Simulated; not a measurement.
# ZrF6Cs2, a composed functional: a self-consistent calculation at fixed positions

Program: an electronic-structure code (development build), plane waves with its own PAW datasets. The cell matches entry 1534287 of the Crystallography Open Database, at 1.024 times its volume per atom.

## Input

Lengths are in Å, energies in eV and positions fractional. Keys for the starting density, mixing and convergence are left out.

```yaml
crystal:
  lattice:
    - [3.229926, 5.594394, 0.0]
    - [-3.229926, 5.594394, 0.0]
    - [0.0, 0.0, 5.048964]
  atoms:
    - { symbol: Zr, position: [0.0, 0.0, 0.0] }
    - { symbol: F, position: [0.16, 0.68, 0.198] }
    - { symbol: F, position: [0.16, 0.16, 0.198] }
    - { symbol: F, position: [0.68, 0.16, 0.198] }
    - { symbol: F, position: [0.84, 0.32, 0.802] }
    - { symbol: F, position: [0.32, 0.84, 0.802] }
    - { symbol: F, position: [0.84, 0.84, 0.802] }
    - { symbol: Cs, position: [0.3333, 0.3334, 0.692] }
    - { symbol: Cs, position: [0.6667, 0.6666, 0.308] }
kpoints:
  mp_grid: { grid: [3, 3, 4], shift: [0.0, 0.0, 0.0] }
magnetization:
  spin_polarized: false
scf:
  occupations: { method: fermi_dirac, width: 0.0348 }
  lower_state_search: "off"
hamiltonian:
  pseudopotentials: { kind: paw }
  xc: { exchange: r2scan, correlation: pbe }
basis:
  ecutwfc: 500
```

## Result

- Free energy: -20439.5173 eV per cell, -2271.0575 eV per atom (its zero depends on the PAW datasets)
- Energy extrapolated to zero smearing: -20439.5173 eV per cell
- Valence electrons: 72
- k-points at the start of the run: 14
- Spin: not polarised

Electrons near each atom are the smooth valence density's integral over a sphere (radii in Å: Zr 1.40, F 0.96, Cs 1.40). The spheres may overlap, only waves up to 11 Å⁻¹ are summed, and the values aren't ionic charges.

| Atom | Electrons |
|---|---|
| Zr 1 | 10.24 |
| F 2 | 6.76 |
| F 3 | 6.76 |
| F 4 | 6.76 |
| F 5 | 6.76 |
| F 6 | 6.76 |
| F 7 | 6.76 |
| Cs 8 | 6.70 |
| Cs 9 | 6.70 |

Long-wave Fourier components of the smooth valence density, as its integral over the cell times exp(-iG·r), in electrons:

| h k l | d, Å | Re | Im |
|---|---|---|---|
| 0 1 0 | 5.594 | 11.4 | 0.00 |
| 1 0 0 | 5.594 | 11.4 | 0.00 |
| 1 1 0 | 5.594 | 11.4 | 0.00 |
| 0 0 1 | 5.049 | 17.1 | 0.00 |
| 0 1 1 | 3.748 | 9.07 | 0.00 |
| 0 1 -1 | 3.748 | 13.3 | 0.00 |
| 1 0 1 | 3.748 | 9.07 | 0.00 |
| 1 0 -1 | 3.748 | 13.2 | 0.00 |
| 1 1 1 | 3.748 | 13.2 | 0.00 |
| 1 1 -1 | 3.748 | 9.07 | 0.00 |
| 1 2 0 | 3.230 | 1.70 | 0.00 |
| 1 -1 0 | 3.230 | 1.70 | 0.00 |
| 2 1 0 | 3.230 | 1.70 | 0.00 |
| 0 2 0 | 2.797 | -13.2 | 0.00 |

This state isn't known to be the ground state.
